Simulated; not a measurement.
# NiO, a composed functional: a self-consistent calculation at fixed positions

Program: an electronic-structure code (development build), plane waves with its own PAW datasets. The cell is strained, with displaced atoms. It was generated, and needn't be a real material.

## Input

Lengths are in Å, energies in eV and positions fractional. Keys for the starting density, mixing and convergence are left out.

```yaml
crystal:
  lattice:
    - [-0.010409, 2.103149, 2.126159]
    - [2.102799, 0.004316, 2.111434]
    - [2.102205, 2.08783, 0.00491]
  atoms:
    - { symbol: Ni, position: [0.970968, 0.997076, 0.970326], spin: 2.0 }
    - { symbol: O, position: [0.475942, 0.576736, 0.460154] }
kpoints:
  mp_grid: { grid: [7, 7, 7], shift: [0, 0, 0] }
magnetization:
  spin_polarized: true
scf:
  occupations: { method: fermi_dirac }
hamiltonian:
  pseudopotentials: { kind: paw }
  xc:
    exchange: pbe
    correlation: pbe
    exx: { coeff: 0.299, omega: 0.172 }
basis:
  ecutwfc: 420
```

## Result

- Free energy: -6405.0663 eV per cell, -3202.5331 eV per atom (its zero depends on the PAW datasets)
- Energy extrapolated to zero smearing: -6405.0663 eV per cell
- Valence electrons: 24
- k-points at the start of the run: 172
- Spin: collinear
- Total spin moment of the cell: about 2.0 μB

Electrons near each atom are the smooth valence density's integral over a sphere (radii in Å: Ni 1.38, O 0.95). The spheres may overlap, only waves up to 11 Å⁻¹ are summed, and the values aren't ionic charges. The spin moments are the program's own, from other spheres that don't overlap.

| Atom | Electrons | Spin moment, μB |
|---|---|---|
| Ni 1 | 17.62 | 1.70 |
| O 2 | 5.78 | 0.22 |

Long-wave Fourier components of the smooth valence density, as its integral over the cell times exp(-iG·r), in electrons:

| h k l | d, Å | Re | Im |
|---|---|---|---|
| 1 0 0 | 2.447 | 8.09 | 1.62 |
| 1 1 1 | 2.431 | 7.32 | 4.88 |
| 0 1 0 | 2.424 | 8.64 | 2.02 |
| 0 0 1 | 2.423 | 8.12 | 1.28 |
| 1 1 0 | 2.116 | 13.8 | 1.14 |
| 0 1 1 | 2.108 | 13.9 | 1.49 |
| 1 0 1 | 2.093 | 13.1 | 5.17 |
| 1 0 -1 | 1.497 | 9.67 | -0.21 |
| 2 1 1 | 1.495 | 8.39 | 4.37 |
| 1 2 1 | 1.490 | 8.67 | 2.16 |
| 1 -1 0 | 1.489 | 9.14 | 2.32 |
| 1 1 2 | 1.481 | 8.24 | 4.52 |
| 0 1 -1 | 1.481 | 8.96 | -2.46 |
| 2 1 0 | 1.280 | 4.72 | 2.54 |

This state isn't known to be the ground state.
